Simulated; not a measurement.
# Hf2Si2Se2, PBE: a self-consistent calculation at fixed positions

Program: an electronic-structure code (development build), plane waves with its own PAW datasets. The cell matches entry 1538433 of the Crystallography Open Database, at 0.985 times its volume per atom.

## Input

Lengths are in Å, energies in eV and positions fractional. Keys for the starting density, mixing and convergence are left out.

```yaml
crystal:
  lattice:
    - [3.611794, 0.0, 0.0]
    - [0.0, 3.611794, 0.0]
    - [0.0, 0.0, 8.278272]
  atoms:
    - { symbol: Hf, position: [0.0, 0.5, 0.259] }
    - { symbol: Hf, position: [0.5, 0.0, 0.741] }
    - { symbol: Si, position: [0.0, 0.0, 0.0] }
    - { symbol: Si, position: [0.5, 0.5, 0.0] }
    - { symbol: Se, position: [0.0, 0.5, 0.615] }
    - { symbol: Se, position: [0.5, 0.0, 0.385] }
kpoints:
  mp_grid: { grid: [5, 5, 2], shift: [0.5, 0.5, 0.5] }
magnetization:
  spin_polarized: false
scf:
  occupations: { method: fermi_dirac }
  lower_state_search: "off"
hamiltonian:
  pseudopotentials: { kind: paw }
  xc: pbe
basis:
  ecutwfc: 420
```

## Result

- Free energy: -43658.3951 eV per cell, -7276.3992 eV per atom (its zero depends on the PAW datasets)
- Energy extrapolated to zero smearing: -43658.3706 eV per cell
- Valence electrons: 92
- k-points at the start of the run: 6
- Spin: not polarised

Electrons near each atom are the smooth valence density's integral over a sphere (radii in Å: Hf 1.40, Si 1.40, Se 1.40). The spheres may overlap, only waves up to 11 Å⁻¹ are summed, and the values aren't ionic charges.

| Atom | Electrons |
|---|---|
| Hf 1 | 24.00 |
| Hf 2 | 24.00 |
| Si 3 | 3.56 |
| Si 4 | 3.56 |
| Se 5 | 15.22 |
| Se 6 | 15.22 |

Long-wave Fourier components of the smooth valence density, as its integral over the cell times exp(-iG·r), in electrons:

| h k l | d, Å | Re | Im |
|---|---|---|---|
| 0 0 1 | 8.278 | -18.5 | 0.00 |
| 0 0 2 | 4.139 | -33.6 | 0.00 |
| 0 1 1 | 3.310 | 0.00 | 21.5 |
| 0 1 -1 | 3.310 | 0.00 | -21.5 |
| 1 0 1 | 3.310 | 0.00 | -21.5 |
| 1 0 -1 | 3.310 | 0.00 | 21.5 |
| 0 0 3 | 2.759 | 18.5 | 0.00 |
| 0 1 2 | 2.721 | 0.00 | 16.7 |
| 0 1 -2 | 2.721 | 0.00 | -16.7 |
| 1 0 2 | 2.721 | 0.00 | -16.7 |
| 1 0 -2 | 2.721 | 0.00 | 16.7 |
| 1 1 0 | 2.554 | -49.0 | 0.00 |
| 1 -1 0 | 2.554 | -49.0 | 0.00 |
| 1 1 1 | 2.440 | 16.7 | 0.00 |

This state isn't known to be the ground state.
